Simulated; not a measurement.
# Ir4Dy4Pb4, r2SCAN: a self-consistent calculation at fixed positions

Program: an electronic-structure code (development build), plane waves with its own PAW datasets. The cell is a known structure type with other elements put in, then strained and with its atoms displaced. It was generated, and needn't be a real material.

## Input

Lengths are in Å, energies in eV and positions fractional. Keys for the starting density, mixing and convergence are left out.

```yaml
crystal:
  lattice:
    - [7.710866, -0.203314, -0.051616]
    - [-0.127225, 4.969847, 0.115308]
    - [-0.055523, 0.198217, 7.579653]
  atoms:
    - { symbol: Ir, position: [0.197843, 0.222183, 0.08884] }
    - { symbol: Ir, position: [0.301201, 0.751689, 0.603527] }
    - { symbol: Ir, position: [0.691795, 0.267549, 0.422195] }
    - { symbol: Ir, position: [0.820888, 0.764947, 0.934022] }
    - { symbol: Dy, position: [0.981062, 0.239586, 0.686803] }
    - { symbol: Dy, position: [0.516182, 0.771312, 0.1849] }
    - { symbol: Dy, position: [0.50128, 0.232173, 0.815274] }
    - { symbol: Dy, position: [0.013094, 0.757547, 0.30983] }
    - { symbol: Pb, position: [0.289961, 0.268245, 0.407868] }
    - { symbol: Pb, position: [0.207034, 0.759551, 0.906243] }
    - { symbol: Pb, position: [0.805143, 0.244112, 0.087215] }
    - { symbol: Pb, position: [0.706387, 0.732684, 0.586058] }
kpoints:
  mp_grid: { grid: [3, 4, 3], shift: [0.5, 0.5, 0.0] }
magnetization:
  spin_polarized: false
scf:
  occupations: { method: fermi_dirac, width: 0.0194 }
hamiltonian:
  pseudopotentials: { kind: paw }
  xc: r2scan
basis:
  ecutwfc: 500
```

## Result

- Free energy: -137935.7321 eV per cell, -11494.6443 eV per atom (its zero depends on the PAW datasets)
- Energy extrapolated to zero smearing: -137935.6758 eV per cell
- Valence electrons: 204
- k-points at the start of the run: 18
- Spin: not polarised

Electrons near each atom are the smooth valence density's integral over a sphere (radii in Å: Ir 1.40, Dy 1.40, Pb 1.40). The spheres may overlap, only waves up to 11 Å⁻¹ are summed, and the values aren't ionic charges.

| Atom | Electrons |
|---|---|
| Ir 1 | 15.97 |
| Ir 2 | 15.99 |
| Ir 3 | 15.92 |
| Ir 4 | 15.93 |
| Dy 5 | 17.77 |
| Dy 6 | 17.76 |
| Dy 7 | 17.76 |
| Dy 8 | 17.77 |
| Pb 9 | 12.24 |
| Pb 10 | 12.34 |
| Pb 11 | 12.25 |
| Pb 12 | 12.21 |

Long-wave Fourier components of the smooth valence density, as its integral over the cell times exp(-iG·r), in electrons:

| h k l | d, Å | Re | Im |
|---|---|---|---|
| 1 0 0 | 7.703 | 2.24 | 1.39 |
| 0 0 1 | 7.573 | 1.97 | 0.02 |
| 1 0 -1 | 5.433 | 2.08 | 0.59 |
| 1 0 1 | 5.367 | 2.97 | -1.27 |
| 0 1 0 | 4.960 | 6.85 | 0.20 |
| 1 -1 0 | 4.271 | -1.55 | -3.65 |
| 0 1 1 | 4.245 | 16.9 | 2.11 |
| 1 1 0 | 4.076 | 2.55 | -1.15 |
| 0 1 -1 | 4.059 | -1.70 | 1.68 |
| 2 0 0 | 3.851 | -10.3 | -0.11 |
| 1 -1 -1 | 3.801 | 9.59 | 5.52 |
| 0 0 2 | 3.786 | -1.37 | -3.48 |
| 1 -1 1 | 3.645 | 8.23 | -6.05 |
| 1 1 1 | 3.641 | -12.4 | 6.87 |

This state isn't known to be the ground state.
